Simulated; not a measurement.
# H2Mg2, r2SCAN: a self-consistent calculation at fixed positions

Program: an electronic-structure code (development build), plane waves with its own PAW datasets. The cell is disordered. It was generated, and needn't be a real material.

## Input

Lengths are in Å, energies in eV and positions fractional. Keys for the starting density, mixing and convergence are left out.

```yaml
crystal:
  lattice:
    - [4.471787, 0.068287, 0.187619]
    - [-0.441067, 5.45574, -0.517665]
    - [0.410881, -0.162856, 4.175488]
  atoms:
    - { symbol: H, position: [0.353001, 0.934934, 0.107706] }
    - { symbol: H, position: [0.002051, 0.515935, 0.75129] }
    - { symbol: Mg, position: [0.910886, 0.020881, 0.757224] }
    - { symbol: Mg, position: [0.544192, 0.50966, 0.301524] }
kpoints:
  mp_grid: { grid: [4, 4, 5], shift: [0.0, 0.5, 0.5] }
magnetization:
  spin_polarized: false
scf:
  occupations: { method: fermi_dirac }
  lower_state_search: "off"
hamiltonian:
  pseudopotentials: { kind: paw }
  xc: r2scan
basis:
  ecutwfc: 500
```

## Result

- Free energy: -3881.0717 eV per cell, -970.2679 eV per atom (its zero depends on the PAW datasets)
- Energy extrapolated to zero smearing: -3881.0496 eV per cell
- Valence electrons: 22
- k-points at the start of the run: 40
- Spin: not polarised

Electrons near each atom are the smooth valence density's integral over a sphere (radii in Å: H 0.66, Mg 1.40). The spheres may overlap, only waves up to 11 Å⁻¹ are summed, and the values aren't ionic charges.

| Atom | Electrons |
|---|---|
| H 1 | 0.51 |
| H 2 | 0.51 |
| Mg 3 | 8.50 |
| Mg 4 | 8.53 |

Long-wave Fourier components of the smooth valence density, as its integral over the cell times exp(-iG·r), in electrons:

| h k l | d, Å | Re | Im |
|---|---|---|---|
| 0 1 0 | 5.437 | -0.14 | -0.07 |
| 1 0 0 | 4.427 | -0.57 | 5.80 |
| 0 0 1 | 4.122 | -1.45 | 0.70 |
| 1 -1 0 | 3.521 | 11.5 | 2.67 |
| 0 1 -1 | 3.516 | 1.78 | -13.1 |
| 1 1 0 | 3.351 | 12.5 | -0.08 |
| 1 0 1 | 3.235 | -0.18 | 12.7 |
| 0 1 1 | 3.094 | 4.56 | 12.5 |
| 1 -1 1 | 2.970 | -8.53 | -1.06 |
| 1 0 -1 | 2.837 | 4.22 | -13.8 |
| 0 2 0 | 2.718 | 14.2 | -2.19 |
| 1 1 1 | 2.623 | -7.08 | -0.10 |
| 1 1 -1 | 2.578 | 3.45 | 0.76 |
| 1 -1 -1 | 2.457 | 3.38 | 1.65 |

This state isn't known to be the ground state.
